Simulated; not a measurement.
# ZnCdCr4O8, PBE: a self-consistent calculation at fixed positions

Program: an electronic-structure code (development build), plane waves with its own PAW datasets. The cell is a crystal's, with a point defect. It was generated, and needn't be a real material.

## Input

Lengths are in Å, energies in eV and positions fractional. Keys for the starting density, mixing and convergence are left out.

```yaml
crystal:
  lattice:
    - [-0.050718, 4.198308, 4.339983]
    - [4.119089, 0.044489, 4.244776]
    - [4.265497, 4.249508, -0.101919]
  atoms:
    - { symbol: Zn, position: [0.996376, 0.004646, 0.002133] }
    - { symbol: Cd, position: [0.248701, 0.244088, 0.262617] }
    - { symbol: Cr, position: [0.630059, 0.620985, 0.621159] }
    - { symbol: Cr, position: [0.128246, 0.637551, 0.629752] }
    - { symbol: Cr, position: [0.607201, 0.621001, 0.131315] }
    - { symbol: Cr, position: [0.604522, 0.137944, 0.61864] }
    - { symbol: O, position: [0.361774, 0.42979, 0.392998] }
    - { symbol: O, position: [0.450332, 0.81189, 0.859548] }
    - { symbol: O, position: [0.392589, 0.393419, 0.847688] }
    - { symbol: O, position: [0.828579, 0.429669, 0.877271] }
    - { symbol: O, position: [0.843869, 0.40003, 0.375551] }
    - { symbol: O, position: [0.870705, 0.816516, 0.891346] }
    - { symbol: O, position: [0.347676, 0.877183, 0.401402] }
    - { symbol: O, position: [0.816157, 0.85888, 0.432908] }
kpoints:
  mp_grid: { grid: [4, 4, 4], shift: [0.5, 0.0, 0.5] }
magnetization:
  spin_polarized: false
scf:
  occupations: { method: fermi_dirac }
  lower_state_search: "off"
hamiltonian:
  pseudopotentials: { kind: paw }
  xc: pbe
basis:
  ecutwfc: 420
```

## Result

- Free energy: -29620.6582 eV per cell, -2115.7613 eV per atom (its zero depends on the PAW datasets)
- Energy extrapolated to zero smearing: -29620.3331 eV per cell
- Valence electrons: 136
- k-points at the start of the run: 32
- Spin: not polarised

Electrons near each atom are the smooth valence density's integral over a sphere (radii in Å: Zn 1.40, Cd 1.40, Cr 1.40, O 0.95). The spheres may overlap, only waves up to 11 Å⁻¹ are summed, and the values aren't ionic charges.

| Atom | Electrons |
|---|---|
| Zn 1 | 11.16 |
| Cd 2 | 19.65 |
| Cr 3 | 14.60 |
| Cr 4 | 14.05 |
| Cr 5 | 14.33 |
| Cr 6 | 13.68 |
| O 7 | 5.79 |
| O 8 | 5.76 |
| O 9 | 5.70 |
| O 10 | 5.72 |
| O 11 | 5.72 |
| O 12 | 5.68 |
| O 13 | 5.83 |
| O 14 | 5.71 |

Long-wave Fourier components of the smooth valence density, as its integral over the cell times exp(-iG·r), in electrons:

| h k l | d, Å | Re | Im |
|---|---|---|---|
| 0 0 1 | 5.025 | -11.2 | 2.22 |
| 1 0 0 | 4.943 | -12.5 | 2.46 |
| 1 1 1 | 4.870 | -7.69 | -2.00 |
| 0 1 0 | 4.800 | -13.0 | 5.64 |
| 1 1 0 | 4.340 | -5.83 | -1.90 |
| 0 1 1 | 4.213 | -10.9 | -0.46 |
| 1 0 1 | 4.201 | -6.17 | 1.57 |
| 1 0 -1 | 3.095 | 23.8 | 4.46 |
| 0 1 -1 | 3.020 | 21.9 | 3.18 |
| 2 1 1 | 3.017 | 21.8 | 9.06 |
| 1 1 2 | 3.009 | 22.3 | -1.62 |
| 1 2 1 | 2.956 | 23.1 | 1.90 |
| 1 -1 0 | 2.942 | 23.6 | -2.18 |
| 1 1 -1 | 2.642 | 22.3 | -22.8 |

This state isn't known to be the ground state.
